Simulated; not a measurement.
# Co2C2O6, r2SCAN: a self-consistent calculation at fixed positions

Program: an electronic-structure code (development build), plane waves with its own PAW datasets. The cell is a known structure type with other elements put in, at an estimated volume. It was generated, and needn't be a real material.

## Input

Lengths are in Å, energies in eV and positions fractional. Keys for the starting density, mixing and convergence are left out.

```yaml
crystal:
  lattice:
    - [4.6451911, 0.0, 0.0]
    - [-2.32259606, 4.022854, 0.0]
    - [-2.32259606, 1.34094832, 4.94734031]
  atoms:
    - { symbol: Co, position: [0.0, 0.0, 0.0] }
    - { symbol: Co, position: [0.5, 0.5, 0.5] }
    - { symbol: C, position: [0.25, 0.75, 0.75] }
    - { symbol: C, position: [0.75, 0.25, 0.25] }
    - { symbol: O, position: [0.9701, 0.4701, 0.75] }
    - { symbol: O, position: [0.5299, 0.75, 0.75] }
    - { symbol: O, position: [0.25, 0.0299, 0.75] }
    - { symbol: O, position: [0.0299, 0.5299, 0.25] }
    - { symbol: O, position: [0.4701, 0.25, 0.25] }
    - { symbol: O, position: [0.75, 0.9701, 0.25] }
kpoints:
  mp_grid: { grid: [5, 5, 4], shift: [0.5, 0.5, 0.0] }
magnetization:
  spin_polarized: false
scf:
  occupations: { method: gaussian, width: 0.0844 }
  lower_state_search: "off"
hamiltonian:
  pseudopotentials: { kind: paw }
  xc: r2scan
basis:
  ecutwfc: 500
```

## Result

- Free energy: -14173.0528 eV per cell, -1417.3053 eV per atom (its zero depends on the PAW datasets)
- Energy extrapolated to zero smearing: -14173.0335 eV per cell
- Valence electrons: 78
- k-points at the start of the run: 33
- Spin: not polarised

Electrons near each atom are the smooth valence density's integral over a sphere (radii in Å: Co 1.39, C 1.06, O 0.95). The spheres may overlap, only waves up to 11 Å⁻¹ are summed, and the values aren't ionic charges.

| Atom | Electrons |
|---|---|
| Co 1 | 16.53 |
| Co 2 | 16.53 |
| C 3 | 5.76 |
| C 4 | 5.76 |
| O 5 | 5.96 |
| O 6 | 5.96 |
| O 7 | 5.96 |
| O 8 | 5.96 |
| O 9 | 5.96 |
| O 10 | 5.96 |

Long-wave Fourier components of the smooth valence density, as its integral over the cell times exp(-iG·r), in electrons:

| h k l | d, Å | Re | Im |
|---|---|---|---|
| 0 1 1 | 3.537 | 16.1 | 0.00 |
| 1 0 -1 | 3.537 | 16.1 | 0.00 |
| 1 -1 0 | 3.537 | 16.1 | 0.00 |
| 0 1 -1 | 2.728 | 32.5 | 0.00 |
| 1 -1 -2 | 2.728 | 32.5 | 0.00 |
| 1 0 1 | 2.728 | 32.5 | 0.00 |
| 0 0 2 | 2.474 | -3.67 | 0.00 |
| 1 1 0 | 2.323 | 14.9 | 0.00 |
| 1 -2 -1 | 2.323 | 14.9 | 0.00 |
| 2 -1 -1 | 2.323 | 14.9 | 0.00 |
| 1 1 1 | 2.102 | 15.0 | 0.00 |
| 1 1 -1 | 2.102 | -15.0 | 0.00 |
| 2 -1 -2 | 2.102 | 15.0 | 0.00 |
| 1 -2 0 | 2.102 | 15.0 | 0.00 |

This state isn't known to be the ground state.
